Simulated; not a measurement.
# Cl4, a composed functional: a self-consistent calculation at fixed positions

Program: an electronic-structure code (development build), plane waves with its own PAW datasets. The cell is strained, with displaced atoms. It was generated, and needn't be a real material.

## Input

Lengths are in Å, energies in eV and positions fractional. Keys for the starting density, mixing and convergence are left out.

```yaml
crystal:
  lattice:
    - [3.147393, 2.252739, -0.00385]
    - [3.141338, -2.244267, 0.007919]
    - [-0.005379, 0.02177, -8.271538]
  atoms:
    - { symbol: Cl, position: [0.067357, 0.884499, 0.90649] }
    - { symbol: Cl, position: [0.366131, 0.639893, 0.405603] }
    - { symbol: Cl, position: [0.860637, 0.122351, 0.088601] }
    - { symbol: Cl, position: [0.656638, 0.354346, 0.594251] }
kpoints:
  mp_grid: { grid: [3, 3, 2], shift: [0, 0, 0] }
magnetization:
  spin_polarized: false
scf:
  occupations: { method: gaussian, width: 0.2734 }
hamiltonian:
  pseudopotentials: { kind: paw }
  xc:
    exchange: pbe
    correlation: pbe
    exx: { coeff: 0.375, omega: 0.275 }
basis:
  ecutwfc: 420
```

## Result

The hybrid ran on the mesh above. Its free energy and density were then corrected to a 5×5×2 mesh, by adding the change that a PBE run showed between the two meshes.

- Free energy: -4321.0311 eV per cell, -1080.2578 eV per atom (its zero depends on the PAW datasets)
- Valence electrons: 28
- k-points at the start of the run: 10
- Spin: not polarised

Electrons near each atom are the smooth valence density's integral over a sphere (radii in Å: Cl 1.28). The spheres may overlap, only waves up to 11 Å⁻¹ are summed, and the values aren't ionic charges.

| Atom | Electrons |
|---|---|
| Cl 1 | 6.55 |
| Cl 2 | 6.19 |
| Cl 3 | 6.55 |
| Cl 4 | 6.18 |

Long-wave Fourier components of the smooth valence density, as its integral over the cell times exp(-iG·r), in electrons:

| h k l | d, Å | Re | Im |
|---|---|---|---|
| 0 0 1 | 8.271 | 0.12 | 0.16 |
| 0 0 2 | 4.136 | 7.61 | 0.13 |
| 1 0 0 | 3.663 | 1.39 | 1.91 |
| 0 1 0 | 3.653 | 0.93 | -0.23 |
| 1 0 1 | 3.353 | 8.02 | 1.81 |
| 0 1 -1 | 3.348 | 8.26 | -0.27 |
| 1 0 -1 | 3.345 | 9.94 | 0.05 |
| 0 1 1 | 3.336 | 9.27 | 0.12 |
| 1 1 0 | 3.144 | 14.0 | 1.06 |
| 1 1 -1 | 2.940 | 0.28 | 1.38 |
| 1 1 1 | 2.938 | -0.27 | 1.40 |
| 0 0 3 | 2.757 | 0.31 | -0.04 |
| 1 0 2 | 2.747 | 8.19 | 1.08 |
| 0 1 -2 | 2.745 | 8.48 | -0.23 |

This state isn't known to be the ground state.
